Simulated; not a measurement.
# Mg2Pd4Tb4, revPBE: a self-consistent calculation at fixed positions

Program: an electronic-structure code (development build), plane waves with its own PAW datasets. The cell matches entry 1536959 of the Crystallography Open Database, at 1.042 times its volume per atom.

## Input

Lengths are in Å, energies in eV and positions fractional. Keys for the starting density, mixing and convergence are left out.

```yaml
crystal:
  lattice:
    - [7.730564, 0.0, 0.0]
    - [0.0, 7.730564, 0.0]
    - [0.0, 0.0, 3.857881]
  atoms:
    - { symbol: Mg, position: [0.0, 0.0, 0.0] }
    - { symbol: Mg, position: [0.5, 0.5, 0.0] }
    - { symbol: Pd, position: [0.36806, 0.86806, 0.0] }
    - { symbol: Pd, position: [0.13194, 0.36806, 0.0] }
    - { symbol: Pd, position: [0.63194, 0.13194, 0.0] }
    - { symbol: Pd, position: [0.86806, 0.63194, 0.0] }
    - { symbol: Tb, position: [0.16867, 0.66867, 0.5] }
    - { symbol: Tb, position: [0.33133, 0.16867, 0.5] }
    - { symbol: Tb, position: [0.83133, 0.33133, 0.5] }
    - { symbol: Tb, position: [0.66867, 0.83133, 0.5] }
kpoints:
  mp_grid: { grid: [3, 3, 5], shift: [0.0, 0.0, 0.5] }
magnetization:
  spin_polarized: false
scf:
  occupations: { method: fermi_dirac }
  lower_state_search: "off"
hamiltonian:
  pseudopotentials: { kind: paw }
  xc: revpbe
basis:
  ecutwfc: 420
```

## Result

- Free energy: -71558.4751 eV per cell, -7155.8475 eV per atom (its zero depends on the PAW datasets)
- Energy extrapolated to zero smearing: -71556.7598 eV per cell
- Valence electrons: 168
- k-points at the start of the run: 9
- Spin: not polarised

Electrons near each atom are the smooth valence density's integral over a sphere (radii in Å: Mg 1.40, Pd 1.40, Tb 1.40). The spheres may overlap, only waves up to 11 Å⁻¹ are summed, and the values aren't ionic charges.

| Atom | Electrons |
|---|---|
| Mg 1 | 8.89 |
| Mg 2 | 8.89 |
| Pd 3 | 17.32 |
| Pd 4 | 17.32 |
| Pd 5 | 17.32 |
| Pd 6 | 17.32 |
| Tb 7 | 16.87 |
| Tb 8 | 16.87 |
| Tb 9 | 16.87 |
| Tb 10 | 16.87 |

Long-wave Fourier components of the smooth valence density, as its integral over the cell times exp(-iG·r), in electrons:

| h k l | d, Å | Re | Im |
|---|---|---|---|
| 1 1 0 | 5.466 | -26.4 | 0.00 |
| 1 -1 0 | 5.466 | -26.4 | 0.00 |
| 0 2 0 | 3.865 | -17.8 | 0.00 |
| 2 0 0 | 3.865 | -17.8 | 0.00 |
| 0 0 1 | 3.858 | 16.1 | 0.00 |
| 1 2 0 | 3.457 | -0.30 | 0.00 |
| 1 -2 0 | 3.457 | 0.30 | 0.00 |
| 2 1 0 | 3.457 | 0.30 | 0.00 |
| 2 -1 0 | 3.457 | -0.30 | 0.00 |
| 1 1 1 | 3.152 | 3.95 | 0.00 |
| 1 1 -1 | 3.152 | 3.95 | 0.00 |
| 1 -1 1 | 3.152 | 3.95 | 0.00 |
| 1 -1 -1 | 3.152 | 3.95 | 0.00 |
| 2 2 0 | 2.733 | 25.7 | 0.00 |

This state isn't known to be the ground state.
